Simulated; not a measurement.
# BeRb4As2, PBE: a self-consistent calculation at fixed positions

Program: an electronic-structure code (development build), plane waves with its own PAW datasets. The cell is a known structure type with other elements put in, then strained and with its atoms displaced. It was generated, and needn't be a real material.

## Input

Lengths are in Å, energies in eV and positions fractional. Keys for the starting density, mixing and convergence are left out.

```yaml
crystal:
  lattice:
    - [3.040714, 5.050148, 0.193988]
    - [-3.028131, 5.042884, 0.137862]
    - [0.080774, -3.074287, 8.957011]
  atoms:
    - { symbol: Be, position: [0.007101, 0.985784, 0.995321] }
    - { symbol: Rb, position: [0.390223, 0.375032, 0.121383] }
    - { symbol: Rb, position: [0.632844, 0.60817, 0.869577] }
    - { symbol: As, position: [0.072666, 0.120107, 0.249104] }
    - { symbol: As, position: [0.890189, 0.938713, 0.763078] }
    - { symbol: Rb, position: [0.209312, 0.184207, 0.625804] }
    - { symbol: Rb, position: [0.78873, 0.815081, 0.39186] }
kpoints:
  mp_grid: { grid: [4, 4, 2], shift: [0.5, 0.5, 0.5] }
magnetization:
  spin_polarized: false
scf:
  occupations: { method: fermi_dirac }
  lower_state_search: "off"
hamiltonian:
  pseudopotentials: { kind: paw }
  xc: pbe
basis:
  ecutwfc: 420
```

## Result

- Free energy: -22876.7667 eV per cell, -3268.1095 eV per atom (its zero depends on the PAW datasets)
- Energy extrapolated to zero smearing: -22876.7658 eV per cell
- Valence electrons: 68
- k-points at the start of the run: 16
- Spin: not polarised

Electrons near each atom are the smooth valence density's integral over a sphere (radii in Å: Be 1.31, Rb 1.40, As 1.40). The spheres may overlap, only waves up to 11 Å⁻¹ are summed, and the values aren't ionic charges.

| Atom | Electrons |
|---|---|
| Be 1 | 1.74 |
| Rb 2 | 7.46 |
| Rb 3 | 7.46 |
| As 4 | 13.95 |
| As 5 | 14.06 |
| Rb 6 | 7.46 |
| Rb 7 | 7.46 |

Long-wave Fourier components of the smooth valence density, as its integral over the cell times exp(-iG·r), in electrons:

| h k l | d, Å | Re | Im |
|---|---|---|---|
| 0 0 1 | 9.052 | 2.45 | 0.93 |
| 1 0 0 | 5.156 | 17.1 | 3.24 |
| 0 1 0 | 5.119 | 18.6 | -4.45 |
| 1 1 -1 | 4.897 | 19.2 | -0.16 |
| 1 1 0 | 4.827 | 2.81 | -0.75 |
| 0 1 -1 | 4.824 | 3.73 | -2.81 |
| 1 0 -1 | 4.779 | 5.15 | 1.57 |
| 0 0 2 | 4.526 | -23.1 | 1.87 |
| 1 0 1 | 4.231 | -17.6 | -0.70 |
| 0 1 1 | 4.161 | -18.8 | 1.68 |
| 1 1 -2 | 3.926 | -12.2 | 1.42 |
| 1 1 1 | 3.819 | -0.88 | 1.83 |
| 0 1 -2 | 3.722 | -0.19 | 3.01 |
| 1 0 -2 | 3.667 | 0.53 | -3.24 |

This state isn't known to be the ground state.
